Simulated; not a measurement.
# H4La2Si4, PBE with spin-orbit coupling: a self-consistent calculation at fixed positions

Program: an electronic-structure code (development build), plane waves with its own PAW datasets. The cell is a known structure type with other elements put in, then strained and with its atoms displaced. It was generated, and needn't be a real material.

## Input

Lengths are in Å, energies in eV and positions fractional. Keys for the starting density, mixing and convergence are left out.

```yaml
crystal:
  lattice:
    - [4.077474, 0.049887, 0.02471]
    - [0.049887, 4.001601, 0.020928]
    - [0.05123, 0.04339, 8.300604]
  atoms:
    - { symbol: H, position: [0.16304, 0.476131, 0.241953] }
    - { symbol: H, position: [0.529948, 0.829809, 0.745352] }
    - { symbol: H, position: [0.843556, 0.510047, 0.261078] }
    - { symbol: H, position: [0.526143, 0.173934, 0.758849] }
    - { symbol: La, position: [0.018066, 0.960625, 0.005838] }
    - { symbol: La, position: [0.042001, 0.980272, 0.495393] }
    - { symbol: Si, position: [0.500905, 0.214327, 0.247401] }
    - { symbol: Si, position: [0.22003, 0.514641, 0.743535] }
    - { symbol: Si, position: [0.504493, 0.80604, 0.243518] }
    - { symbol: Si, position: [0.7738, 0.477353, 0.742545] }
kpoints:
  mp_grid: { grid: [5, 5, 2], shift: [0.0, 0.5, 0.5] }
magnetization:
  noncollinear: true
  spin_orbit: true
scf:
  occupations: { method: fermi_dirac }
hamiltonian:
  pseudopotentials: { kind: paw_fr }
  xc: pbe
basis:
  ecutwfc: 420
```

## Result

- Free energy: -15107.0226 eV per cell, -1510.7023 eV per atom (its zero depends on the PAW datasets)
- Energy extrapolated to zero smearing: -15106.9608 eV per cell
- Valence electrons: 42
- k-points at the start of the run: 25
- Spin: spinor wavefunctions, with every site's spin moment under 0.01 μB

Electrons near each atom are the smooth valence density's integral over a sphere (radii in Å: H 0.66, La 1.40, Si 1.40). The spheres may overlap, only waves up to 11 Å⁻¹ are summed, and the values aren't ionic charges.

| Atom | Electrons |
|---|---|
| H 1 | 0.66 |
| H 2 | 0.67 |
| H 3 | 0.65 |
| H 4 | 0.70 |
| La 5 | 8.35 |
| La 6 | 8.36 |
| Si 7 | 4.47 |
| Si 8 | 4.27 |
| Si 9 | 4.50 |
| Si 10 | 4.34 |

Long-wave Fourier components of the smooth valence density, as its integral over the cell times exp(-iG·r), in electrons:

| h k l | d, Å | Re | Im |
|---|---|---|---|
| 0 0 1 | 8.300 | -0.10 | -0.61 |
| 0 0 2 | 4.150 | 0.75 | -0.66 |
| 1 0 0 | 4.076 | 7.91 | -1.99 |
| 0 1 0 | 4.000 | 8.20 | 2.00 |
| 1 0 1 | 3.676 | -0.31 | 2.53 |
| 1 0 -1 | 3.642 | 0.27 | -1.02 |
| 0 1 1 | 3.618 | 0.12 | -2.25 |
| 0 1 -1 | 3.589 | 0.07 | 3.46 |
| 1 0 2 | 2.926 | 9.52 | -1.67 |
| 0 1 2 | 2.895 | 9.30 | 1.60 |
| 1 1 0 | 2.891 | 5.24 | 0.14 |
| 1 0 -2 | 2.891 | 9.44 | -1.62 |
| 0 1 -2 | 2.866 | 8.77 | 1.42 |
| 1 -1 0 | 2.821 | 4.42 | -2.53 |

This state isn't known to be the ground state.
